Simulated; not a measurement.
# H10Hf6, PBEsol: a self-consistent calculation at fixed positions

Program: an electronic-structure code (development build), plane waves with its own PAW datasets. The cell is a known structure type with other elements put in, then strained and with its atoms displaced. It was generated, and needn't be a real material.

## Input

Lengths are in Å, energies in eV and positions fractional. Keys for the starting density, mixing and convergence are left out.

```yaml
crystal:
  lattice:
    - [5.027195, -0.034094, -0.050673]
    - [-0.06556, 9.840169, 0.127705]
    - [-0.038595, 0.050582, 3.858656]
  atoms:
    - { symbol: H, position: [0.30451, 0.379998, 0.507976] }
    - { symbol: H, position: [0.698059, 0.614243, 0.500631] }
    - { symbol: H, position: [0.800226, 0.114243, 0.500909] }
    - { symbol: H, position: [0.190741, 0.883259, 0.508059] }
    - { symbol: Hf, position: [0.003126, 0.998692, 0.006093] }
    - { symbol: Hf, position: [0.506855, 0.497422, 0.002309] }
    - { symbol: Hf, position: [0.355834, 0.132152, 0.508094] }
    - { symbol: Hf, position: [0.643873, 0.873419, 0.492652] }
    - { symbol: Hf, position: [0.851536, 0.369288, 0.508384] }
    - { symbol: Hf, position: [0.148705, 0.62951, 0.506651] }
    - { symbol: H, position: [0.00158, 0.499978, 0.993715] }
    - { symbol: H, position: [0.49968, 0.999011, 0.99875] }
    - { symbol: H, position: [0.117516, 0.230807, 0.001194] }
    - { symbol: H, position: [0.882106, 0.773218, 0.010139] }
    - { symbol: H, position: [0.621273, 0.270233, 0.996515] }
    - { symbol: H, position: [0.383011, 0.728519, 0.007287] }
kpoints:
  mp_grid: { grid: [4, 2, 5], shift: [0.0, 0.5, 0.0] }
magnetization:
  spin_polarized: false
scf:
  occupations: { method: fermi_dirac }
  lower_state_search: "off"
hamiltonian:
  pseudopotentials: { kind: paw }
  xc: pbesol
basis:
  ecutwfc: 420
```

## Result

- Free energy: -93741.5553 eV per cell, -5858.8472 eV per atom (its zero depends on the PAW datasets)
- Energy extrapolated to zero smearing: -93741.4118 eV per cell
- Valence electrons: 166
- k-points at the start of the run: 20
- Spin: not polarised

Electrons near each atom are the smooth valence density's integral over a sphere (radii in Å: H 0.66, Hf 1.40). The spheres may overlap, only waves up to 11 Å⁻¹ are summed, and the values aren't ionic charges.

| Atom | Electrons |
|---|---|
| H 1 | 0.57 |
| H 2 | 0.57 |
| H 3 | 0.57 |
| H 4 | 0.57 |
| Hf 5 | 24.03 |
| Hf 6 | 24.02 |
| Hf 7 | 23.93 |
| Hf 8 | 23.93 |
| Hf 9 | 23.95 |
| Hf 10 | 23.91 |
| H 11 | 0.57 |
| H 12 | 0.57 |
| H 13 | 0.56 |
| H 14 | 0.56 |
| H 15 | 0.56 |
| H 16 | 0.56 |

Long-wave Fourier components of the smooth valence density, as its integral over the cell times exp(-iG·r), in electrons:

| h k l | d, Å | Re | Im |
|---|---|---|---|
| 0 1 0 | 9.837 | 0.19 | -0.94 |
| 1 0 0 | 5.026 | -0.97 | 0.51 |
| 0 2 0 | 4.918 | 37.6 | 1.20 |
| 1 -1 0 | 4.500 | 6.03 | -1.57 |
| 1 1 0 | 4.452 | 7.34 | -0.05 |
| 0 0 1 | 3.857 | -38.4 | 0.98 |
| 0 1 1 | 3.623 | 1.49 | -1.29 |
| 0 1 -1 | 3.560 | -1.74 | 2.13 |
| 1 -2 0 | 3.538 | 58.7 | 1.62 |
| 1 2 0 | 3.493 | -58.6 | 1.03 |
| 0 3 0 | 3.279 | 0.40 | 1.42 |
| 1 0 -1 | 3.090 | -0.46 | -0.07 |
| 0 2 1 | 3.074 | 39.2 | -0.16 |
| 1 0 1 | 3.031 | 2.06 | 0.95 |

This state isn't known to be the ground state.
